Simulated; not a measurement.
# Y4Pd4Sn4, BLYP: a self-consistent calculation at fixed positions

Program: an electronic-structure code (development build), plane waves with its own PAW datasets. The cell is a known structure type with other elements put in, then strained and with its atoms displaced. It was generated, and needn't be a real material.

## Input

Lengths are in Å, energies in eV and positions fractional. Keys for the starting density, mixing and convergence are left out.

```yaml
crystal:
  lattice:
    - [7.274776, 0.013623, -0.012406]
    - [0.008529, 4.538251, -0.000903]
    - [-0.013242, -0.00154, 7.758486]
  atoms:
    - { symbol: "Y", position: [0.982797, 0.236031, 0.7021] }
    - { symbol: "Y", position: [0.46207, 0.762596, 0.191027] }
    - { symbol: "Y", position: [0.484046, 0.263596, 0.792049] }
    - { symbol: "Y", position: [0.015834, 0.734699, 0.289447] }
    - { symbol: Pd, position: [0.175024, 0.246916, 0.086623] }
    - { symbol: Pd, position: [0.291058, 0.801931, 0.590334] }
    - { symbol: Pd, position: [0.701567, 0.231415, 0.425341] }
    - { symbol: Pd, position: [0.776936, 0.702509, 0.876998] }
    - { symbol: Sn, position: [0.32462, 0.202186, 0.40375] }
    - { symbol: Sn, position: [0.23122, 0.766979, 0.894318] }
    - { symbol: Sn, position: [0.791241, 0.150236, 0.09658] }
    - { symbol: Sn, position: [0.696031, 0.769445, 0.563895] }
kpoints:
  mp_grid: { grid: [3, 4, 3], shift: [0.5, 0.5, 0.5] }
magnetization:
  spin_polarized: false
scf:
  occupations: { method: fermi_dirac }
  lower_state_search: "off"
hamiltonian:
  pseudopotentials: { kind: paw }
  xc: blyp
basis:
  ecutwfc: 420
```

## Result

- Free energy: -67564.1362 eV per cell, -5630.3447 eV per atom (its zero depends on the PAW datasets)
- Energy extrapolated to zero smearing: -67564.0332 eV per cell
- Valence electrons: 172
- k-points at the start of the run: 18
- Spin: not polarised

Electrons near each atom are the smooth valence density's integral over a sphere (radii in Å: Y 1.40, Pd 1.40, Sn 1.40). The spheres may overlap, only waves up to 11 Å⁻¹ are summed, and the values aren't ionic charges.

| Atom | Electrons |
|---|---|
| Y 1 | 8.87 |
| Y 2 | 9.01 |
| Y 3 | 8.92 |
| Y 4 | 8.91 |
| Pd 5 | 17.45 |
| Pd 6 | 17.69 |
| Pd 7 | 17.61 |
| Pd 8 | 17.43 |
| Sn 9 | 12.69 |
| Sn 10 | 12.69 |
| Sn 11 | 12.50 |
| Sn 12 | 12.68 |

Long-wave Fourier components of the smooth valence density, as its integral over the cell times exp(-iG·r), in electrons:

| h k l | d, Å | Re | Im |
|---|---|---|---|
| 0 0 1 | 7.758 | -3.62 | 2.95 |
| 1 0 0 | 7.275 | -3.85 | -1.42 |
| 1 0 -1 | 5.316 | 19.6 | -2.04 |
| 1 0 1 | 5.298 | 14.7 | -5.67 |
| 0 1 0 | 4.538 | 14.3 | 1.06 |
| 0 1 -1 | 3.918 | 18.1 | 4.92 |
| 0 1 1 | 3.917 | -29.6 | -5.30 |
| 0 0 2 | 3.879 | 14.6 | 0.91 |
| 1 1 0 | 3.857 | 0.32 | -6.85 |
| 1 -1 0 | 3.844 | -4.83 | -0.82 |
| 2 0 0 | 3.637 | -49.2 | 1.18 |
| 1 1 -1 | 3.457 | -16.5 | -2.07 |
| 1 1 1 | 3.451 | -0.83 | -2.12 |
| 1 -1 -1 | 3.446 | 9.38 | 7.51 |

This state isn't known to be the ground state.
